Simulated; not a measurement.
# P2Fe2Se6, a composed functional: a self-consistent calculation at fixed positions

Program: an electronic-structure code (development build), plane waves with its own PAW datasets. The cell is strained, with displaced atoms. It was generated, and needn't be a real material.

## Input

Lengths are in Å, energies in eV and positions fractional. Keys for the starting density, mixing and convergence are left out.

```yaml
crystal:
  lattice:
    - [6.197483, 0.027147, -0.057344]
    - [-3.075232, 5.401822, -0.062734]
    - [-3.151315, 1.680368, 6.621728]
  atoms:
    - { symbol: P, position: [0.561545, 0.432609, 0.675261] }
    - { symbol: Fe, position: [0.835576, 0.167532, 0.501121] }
    - { symbol: Fe, position: [0.163728, 0.836502, 0.492489] }
    - { symbol: Se, position: [0.56929, 0.053605, 0.745346] }
    - { symbol: Se, position: [0.952093, 0.771951, 0.742777] }
    - { symbol: Se, position: [0.236284, 0.424064, 0.745666] }
    - { symbol: P, position: [0.432522, 0.559581, 0.323194] }
    - { symbol: Se, position: [0.399773, 0.907096, 0.245009] }
    - { symbol: Se, position: [0.081888, 0.264573, 0.239536] }
    - { symbol: Se, position: [0.746172, 0.59531, 0.241426] }
kpoints:
  mp_grid: { grid: [4, 4, 3], shift: [0.5, 0.0, 0.0] }
magnetization:
  spin_polarized: false
scf:
  occupations: { method: cold, width: 0.024 }
  lower_state_search: "off"
hamiltonian:
  pseudopotentials: { kind: paw }
  xc: { exchange: r2scan, correlation: pbe }
basis:
  ecutwfc: 500
```

## Result

- Free energy: -43355.0947 eV per cell, -4335.5095 eV per atom (its zero depends on the PAW datasets)
- Energy extrapolated to zero smearing: -43355.0947 eV per cell
- Valence electrons: 138
- k-points at the start of the run: 24
- Spin: not polarised

Electrons near each atom are the smooth valence density's integral over a sphere (radii in Å: P 1.39, Fe 1.40, Se 1.40). The spheres may overlap, only waves up to 11 Å⁻¹ are summed, and the values aren't ionic charges.

| Atom | Electrons |
|---|---|
| P 1 | 4.80 |
| Fe 2 | 15.22 |
| Fe 3 | 15.38 |
| Se 4 | 15.09 |
| Se 5 | 15.02 |
| Se 6 | 15.05 |
| P 7 | 5.38 |
| Se 8 | 15.22 |
| Se 9 | 15.24 |
| Se 10 | 15.15 |

Long-wave Fourier components of the smooth valence density, as its integral over the cell times exp(-iG·r), in electrons:

| h k l | d, Å | Re | Im |
|---|---|---|---|
| 0 0 1 | 6.620 | -32.3 | -0.63 |
| 0 1 0 | 5.268 | 9.50 | 4.13 |
| 1 -1 -1 | 5.173 | 8.98 | 2.91 |
| 1 0 0 | 5.166 | 10.7 | -5.06 |
| 1 0 -1 | 4.808 | -11.1 | -0.96 |
| 1 -1 0 | 4.718 | -11.4 | 2.09 |
| 0 1 1 | 4.687 | -9.99 | 3.20 |
| 0 1 -1 | 3.722 | -12.4 | -3.48 |
| 1 -1 -2 | 3.640 | -10.0 | -1.14 |
| 1 0 1 | 3.596 | -10.5 | 0.99 |
| 0 0 2 | 3.310 | -46.9 | -4.91 |
| 1 0 -2 | 3.250 | 10.0 | 4.81 |
| 1 -1 1 | 3.192 | 11.5 | -1.37 |
| 0 1 2 | 3.152 | 10.4 | -2.93 |

This state isn't known to be the ground state.
